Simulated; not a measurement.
# Ce2B4Ru4, PBE: a self-consistent calculation at fixed positions

Program: an electronic-structure code (development build), plane waves with its own PAW datasets. The cell is a slab in vacuum. It was generated, and needn't be a real material.

## Input

Lengths are in Å, energies in eV and positions fractional. Keys for the starting density, mixing and convergence are left out.

```yaml
crystal:
  lattice:
    - [5.875311, 0.0, 0.0]
    - [1.760499, 5.213142, 0.0]
    - [0.0, 0.0, 16.918417]
  atoms:
    - { symbol: Ce, position: [0.431184, 0.341426, 0.026252] }
    - { symbol: B, position: [0.269906, 0.78947, 0.114362] }
    - { symbol: B, position: [0.171949, 0.341454, 0.219457] }
    - { symbol: B, position: [0.943793, 0.365126, 0.0502] }
    - { symbol: B, position: [0.742473, 0.966492, 0.145501] }
    - { symbol: Ce, position: [0.636847, 0.425907, 0.24079] }
    - { symbol: Ru, position: [0.430327, 0.966409, 0.199905] }
    - { symbol: Ru, position: [0.973941, 0.168137, 0.139855] }
    - { symbol: Ru, position: [0.667446, 0.700725, 0.058149] }
    - { symbol: Ru, position: [0.060801, 0.622477, 0.15078] }
kpoints:
  mp_grid: { grid: [3, 4, 1], shift: [0.0, 0.0, 0.0] }
magnetization:
  spin_polarized: false
scf:
  occupations: { method: fermi_dirac }
  lower_state_search: "off"
hamiltonian:
  pseudopotentials: { kind: paw }
  xc: pbe
basis:
  ecutwfc: 420
```

## Result

- Free energy: -37286.0067 eV per cell, -3728.6007 eV per atom (its zero depends on the PAW datasets)
- Energy extrapolated to zero smearing: -37285.7322 eV per cell
- Valence electrons: 100
- k-points at the start of the run: 7
- Spin: not polarised

Electrons near each atom are the smooth valence density's integral over a sphere (radii in Å: Ce 1.40, B 1.15, Ru 1.40). The spheres may overlap, only waves up to 11 Å⁻¹ are summed, and the values aren't ionic charges.

| Atom | Electrons |
|---|---|
| Ce 1 | 9.31 |
| B 2 | 3.15 |
| B 3 | 3.09 |
| B 4 | 3.16 |
| B 5 | 3.11 |
| Ce 6 | 9.38 |
| Ru 7 | 15.34 |
| Ru 8 | 15.81 |
| Ru 9 | 15.23 |
| Ru 10 | 15.76 |

Long-wave Fourier components of the smooth valence density, as its integral over the cell times exp(-iG·r), in electrons:

| h k l | d, Å | Re | Im |
|---|---|---|---|
| 0 0 1 | 16.918 | 58.3 | -67.0 |
| 0 0 2 | 8.459 | -9.68 | -60.4 |
| 0 0 3 | 5.639 | -27.3 | -13.3 |
| 1 0 0 | 5.566 | -3.46 | 4.83 |
| 1 0 1 | 5.288 | 0.45 | 3.76 |
| 1 0 -1 | 5.288 | -0.56 | 5.81 |
| 0 1 0 | 5.213 | -5.88 | 1.67 |
| 0 1 1 | 4.982 | -5.57 | 3.06 |
| 0 1 -1 | 4.982 | -6.26 | 4.36 |
| 1 0 2 | 4.650 | -1.13 | -4.06 |
| 1 0 -2 | 4.650 | -3.49 | 17.3 |
| 1 1 0 | 4.612 | -9.41 | -11.4 |
| 1 1 1 | 4.449 | -16.9 | 0.25 |
| 1 1 -1 | 4.449 | 2.12 | -9.97 |

This state isn't known to be the ground state.
